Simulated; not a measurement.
# TmPt3, PBE: a self-consistent calculation at fixed positions

Program: an electronic-structure code (development build), plane waves with its own PAW datasets. The cell matches entry 1523571 of the Crystallography Open Database, at 1.016 times its volume per atom.

## Input

Lengths are in Å, energies in eV and positions fractional. Keys for the starting density, mixing and convergence are left out.

```yaml
crystal:
  lattice:
    - [4.061219, 0.0, 0.0]
    - [0.0, 4.061219, 0.0]
    - [0.0, 0.0, 4.061219]
  atoms:
    - { symbol: Tm, position: [0.0, 0.0, 0.0] }
    - { symbol: Pt, position: [0.0, 0.5, 0.5] }
    - { symbol: Pt, position: [0.5, 0.0, 0.5] }
    - { symbol: Pt, position: [0.5, 0.5, 0.0] }
kpoints:
  mp_grid: { grid: [5, 5, 5], shift: [0.0, 0.0, 0.0] }
magnetization:
  spin_polarized: false
scf:
  occupations: { method: fermi_dirac }
  lower_state_search: "off"
hamiltonian:
  pseudopotentials: { kind: paw }
  xc: pbe
basis:
  ecutwfc: 420
```

## Result

- Free energy: -50483.5439 eV per cell, -12620.8860 eV per atom (its zero depends on the PAW datasets)
- Energy extrapolated to zero smearing: -50483.2755 eV per cell
- Valence electrons: 77
- k-points at the start of the run: 10
- Spin: not polarised

Electrons near each atom are the smooth valence density's integral over a sphere (radii in Å: Tm 1.40, Pt 1.40). The spheres may overlap, only waves up to 11 Å⁻¹ are summed, and the values aren't ionic charges.

| Atom | Electrons |
|---|---|
| Tm 1 | 21.16 |
| Pt 2 | 16.97 |
| Pt 3 | 16.97 |
| Pt 4 | 16.97 |

Long-wave Fourier components of the smooth valence density, as its integral over the cell times exp(-iG·r), in electrons:

| h k l | d, Å | Re | Im |
|---|---|---|---|
| 0 0 1 | 4.061 | 4.75 | 0.00 |
| 0 1 0 | 4.061 | 4.75 | 0.00 |
| 1 0 0 | 4.061 | 4.75 | 0.00 |
| 0 1 1 | 2.872 | 4.92 | 0.00 |
| 0 1 -1 | 2.872 | 4.92 | 0.00 |
| 1 0 1 | 2.872 | 4.92 | 0.00 |
| 1 0 -1 | 2.872 | 4.92 | 0.00 |
| 1 1 0 | 2.872 | 4.92 | 0.00 |
| 1 -1 0 | 2.872 | 4.92 | 0.00 |
| 1 1 1 | 2.345 | 37.7 | 0.00 |
| 1 1 -1 | 2.345 | 37.7 | 0.00 |
| 1 -1 1 | 2.345 | 37.7 | 0.00 |
| 1 -1 -1 | 2.345 | 37.7 | 0.00 |
| 0 0 2 | 2.031 | 31.3 | 0.00 |

This state isn't known to be the ground state.
